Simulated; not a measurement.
# F6BaPb, PBE: a self-consistent calculation at fixed positions

Program: an electronic-structure code (development build), plane waves with its own PAW datasets. The cell matches entry 1537422 of the Crystallography Open Database, at 0.974 times its volume per atom.

## Input

Lengths are in Å, energies in eV and positions fractional. Keys for the starting density, mixing and convergence are left out.

```yaml
crystal:
  lattice:
    - [4.936019, 0.0, 0.0]
    - [-0.58701, 4.900992, 0.0]
    - [-0.58701, -0.661516, 4.856141]
  atoms:
    - { symbol: F, position: [0.272, 0.272, 0.861] }
    - { symbol: F, position: [0.861, 0.272, 0.272] }
    - { symbol: F, position: [0.272, 0.861, 0.272] }
    - { symbol: F, position: [0.728, 0.728, 0.139] }
    - { symbol: F, position: [0.728, 0.139, 0.728] }
    - { symbol: F, position: [0.139, 0.728, 0.728] }
    - { symbol: Ba, position: [0.5, 0.5, 0.5] }
    - { symbol: Pb, position: [0.0, 0.0, 0.0] }
kpoints:
  mp_grid: { grid: [4, 4, 4], shift: [0.0, 0.0, 0.0] }
magnetization:
  spin_polarized: false
scf:
  occupations: { method: fermi_dirac }
  lower_state_search: "off"
hamiltonian:
  pseudopotentials: { kind: paw }
  xc: pbe
basis:
  ecutwfc: 420
```

## Result

- Free energy: -22709.4104 eV per cell, -2838.6763 eV per atom (its zero depends on the PAW datasets)
- Energy extrapolated to zero smearing: -22709.4104 eV per cell
- Valence electrons: 66
- k-points at the start of the run: 13
- Spin: not polarised

Electrons near each atom are the smooth valence density's integral over a sphere (radii in Å: F 0.96, Ba 1.40, Pb 1.40). The spheres may overlap, only waves up to 11 Å⁻¹ are summed, and the values aren't ionic charges.

| Atom | Electrons |
|---|---|
| F 1 | 6.73 |
| F 2 | 6.73 |
| F 3 | 6.73 |
| F 4 | 6.73 |
| F 5 | 6.73 |
| F 6 | 6.73 |
| Ba 7 | 7.40 |
| Pb 8 | 12.54 |

Long-wave Fourier components of the smooth valence density, as the integral over the cell of the density times exp(-iG·r), in electrons:

| h k l | d, Å | Re | Im |
|---|---|---|---|
| 0 1 0 | 4.856 | 8.85 | 0.00 |
| 0 0 1 | 4.856 | 8.85 | 0.00 |
| 1 0 0 | 4.856 | 8.85 | 0.00 |
| 0 1 -1 | 3.692 | 5.04 | 0.00 |
| 1 -1 0 | 3.692 | 5.04 | 0.00 |
| 1 0 -1 | 3.692 | 5.04 | 0.00 |
| 0 1 1 | 3.223 | 16.2 | 0.00 |
| 1 0 1 | 3.223 | 16.2 | 0.00 |
| 1 1 0 | 3.223 | 16.2 | 0.00 |
| 1 1 -1 | 2.939 | 13.4 | 0.00 |
| 1 -1 1 | 2.939 | 13.4 | 0.00 |
| 1 -1 -1 | 2.939 | 13.4 | 0.00 |
| 1 1 1 | 2.488 | -20.4 | 0.00 |
| 0 2 0 | 2.428 | -12.1 | 0.00 |

This state isn't known to be the ground state.
